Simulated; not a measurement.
# PrPd3, PBE: a self-consistent calculation at fixed positions

Program: an electronic-structure code (development build), plane waves with its own PAW datasets. The cell is strained, with displaced atoms. It was generated, and needn't be a real material.

## Input

Lengths are in Å, energies in eV and positions fractional. Keys for the starting density, mixing and convergence are left out.

```yaml
crystal:
  lattice:
    - [4.216823, -0.018103, -0.035205]
    - [-0.018103, 4.221037, 0.00194]
    - [-0.035205, 0.00194, 4.2095]
  atoms:
    - { symbol: Pr, position: [0.012183, 0.9751, 0.007309], spin: 2.0 }
    - { symbol: Pd, position: [0.971058, 0.486467, 0.488837], spin: 1.0 }
    - { symbol: Pd, position: [0.478529, 0.966368, 0.518204], spin: 1.0 }
    - { symbol: Pd, position: [0.532176, 0.515288, 0.018047], spin: 1.0 }
kpoints:
  mp_grid: { grid: [4, 4, 4], shift: [0.5, 0.0, 0.0] }
magnetization:
  spin_polarized: true
scf:
  occupations: { method: fermi_dirac }
hamiltonian:
  pseudopotentials: { kind: paw }
  xc: pbe
basis:
  ecutwfc: 420
```

## Result

- Free energy: -27856.0025 eV per cell, -6964.0006 eV per atom (its zero depends on the PAW datasets)
- Energy extrapolated to zero smearing: -27855.8923 eV per cell
- Valence electrons: 67
- k-points at the start of the run: 32
- Spin: collinear
- Total spin moment of the cell: about 1.9 μB

Electrons near each atom are the smooth valence density's integral over a sphere (radii in Å: Pr 1.40, Pd 1.40). The spheres may overlap, only waves up to 11 Å⁻¹ are summed, and the values aren't ionic charges. The spin moments are the program's own, from other spheres that don't overlap.

| Atom | Electrons | Spin moment, μB |
|---|---|---|
| Pr 1 | 10.57 | 1.87 |
| Pd 2 | 17.27 | -0.03 |
| Pd 3 | 17.26 | -0.03 |
| Pd 4 | 17.29 | -0.03 |

Long-wave Fourier components of the smooth valence density, as its integral over the cell times exp(-iG·r), in electrons:

| h k l | d, Å | Re | Im |
|---|---|---|---|
| 0 1 0 | 4.221 | -6.46 | 4.45 |
| 1 0 0 | 4.216 | -6.00 | 2.91 |
| 0 0 1 | 4.209 | -6.14 | -1.36 |
| 1 0 -1 | 3.004 | -6.29 | 2.48 |
| 1 -1 0 | 2.996 | -6.17 | -2.78 |
| 0 1 1 | 2.982 | -5.89 | 3.73 |
| 0 1 -1 | 2.979 | -5.54 | -2.60 |
| 1 1 0 | 2.970 | -5.47 | -9.94 |
| 1 0 1 | 2.954 | -5.14 | 0.28 |
| 1 -1 -1 | 2.455 | 32.8 | -0.04 |
| 1 1 -1 | 2.440 | 31.2 | 4.83 |
| 1 -1 1 | 2.426 | 31.7 | -3.35 |
| 1 1 1 | 2.414 | 30.6 | 1.63 |
| 0 2 0 | 2.111 | 25.7 | 3.97 |

This state isn't known to be the ground state. An open f shell has many self-consistent states, and a run often ends in a higher one.
